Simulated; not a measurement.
# O6Ti4Cs4, PBE +U: a self-consistent calculation at fixed positions

Program: an electronic-structure code (development build), plane waves with its own PAW datasets. The cell is a known structure type with other elements put in, at an estimated volume. It was generated, and needn't be a real material.

## Input

Lengths are in Å, energies in eV and positions fractional. Keys for the starting density, mixing and convergence are left out.

```yaml
crystal:
  lattice:
    - [0.0, 10.20122384, 0.0]
    - [-2.94483996, 1.70020731, 4.8712961]
    - [2.94483996, 1.70020731, 4.8712961]
  atoms:
    - { symbol: O, position: [0.25, 0.75, 0.75], spin: 0.0 }
    - { symbol: O, position: [0.75, 0.25, 0.25], spin: 0.0 }
    - { symbol: O, position: [0.0, 0.0, 0.5], spin: 0.0 }
    - { symbol: O, position: [0.5, 0.5, 0.0], spin: 0.0 }
    - { symbol: O, position: [0.0, 0.5, 0.0], spin: 0.0 }
    - { symbol: O, position: [0.5, 0.0, 0.5], spin: 0.0 }
    - { symbol: Ti, position: [0.38245, 0.85265, 0.85265], spin: 1.0 }
    - { symbol: Ti, position: [0.88245, 0.35265, 0.35265], spin: 1.0 }
    - { symbol: Ti, position: [0.11755, 0.64735, 0.64735], spin: 1.0 }
    - { symbol: Ti, position: [0.61755, 0.14735, 0.14735], spin: -1.0 }
    - { symbol: Cs, position: [0.0, 0.0, 0.0], spin: 0.0 }
    - { symbol: Cs, position: [0.5, 0.5, 0.5], spin: 0.0 }
    - { symbol: Cs, position: [0.25, 0.25, 0.25], spin: 0.0 }
    - { symbol: Cs, position: [0.75, 0.75, 0.75], spin: 0.0 }
kpoints:
  mp_grid: { grid: [2, 4, 4], shift: [0.0, 0.5, 0.5] }
magnetization:
  spin_polarized: true
scf:
  occupations: { method: fermi_dirac }
hamiltonian:
  pseudopotentials: { kind: paw }
  xc: pbe
  hubbard:
    projectors: all-electron-ortho-atomic
    sites: [{ species: Ti, l: d, u_eff: 5.42 }]
basis:
  ecutwfc: 420
```

## Result

- Free energy: -36077.6100 eV per cell, -2576.9721 eV per atom (its zero depends on the PAW datasets)
- Energy extrapolated to zero smearing: -36077.5754 eV per cell
- Valence electrons: 120
- k-points at the start of the run: 12
- Spin: collinear
- Total spin moment of the cell: about 1.9 μB

Electrons near each atom are the smooth valence density's integral over a sphere (radii in Å: O 0.95, Ti 1.40, Cs 1.40). The spheres may overlap, only waves up to 11 Å⁻¹ are summed, and the values aren't ionic charges. The spin moments are the program's own, from other spheres that don't overlap.

| Atom | Electrons | Spin moment, μB |
|---|---|---|
| O 1 | 5.71 | -0.05 |
| O 2 | 5.72 | -0.02 |
| O 3 | 5.71 | -0.05 |
| O 4 | 5.71 | -0.01 |
| O 5 | 5.71 | -0.05 |
| O 6 | 5.71 | -0.01 |
| Ti 7 | 11.07 | 0.66 |
| Ti 8 | 11.07 | 0.69 |
| Ti 9 | 11.19 | 1.08 |
| Ti 10 | 11.20 | -1.09 |
| Cs 11 | 6.76 | 0.02 |
| Cs 12 | 6.76 | -0.01 |
| Cs 13 | 6.76 | 0.03 |
| Cs 14 | 6.76 | -0.01 |

Long-wave Fourier components of the smooth valence density, as its integral over the cell times exp(-iG·r), in electrons:

| h k l | d, Å | Re | Im |
|---|---|---|---|
| 1 1 1 | 5.072 | 0.01 | 0.03 |
| 0 1 1 | 4.871 | -44.1 | -0.27 |
| 1 0 1 | 4.816 | 14.7 | 0.27 |
| 1 1 0 | 4.816 | 14.7 | 0.27 |
| 2 0 0 | 4.816 | 14.8 | -0.24 |
| 2 1 1 | 4.182 | -25.5 | -0.10 |
| 1 0 -1 | 4.182 | -25.5 | 0.11 |
| 1 -1 0 | 4.182 | -25.5 | 0.11 |
| 1 -1 -1 | 3.864 | -0.02 | 0.03 |
| 3 0 0 | 3.211 | 0.02 | -0.02 |
| 1 1 2 | 2.970 | 29.0 | 0.14 |
| 1 2 1 | 2.970 | 29.0 | 0.14 |
| 2 -1 -1 | 2.970 | 29.1 | -0.06 |
| 0 1 -1 | 2.945 | 31.2 | 0.00 |

A later search on this cell and these settings reached a state 2.0 meV per atom lower, so the state above isn't the ground state.
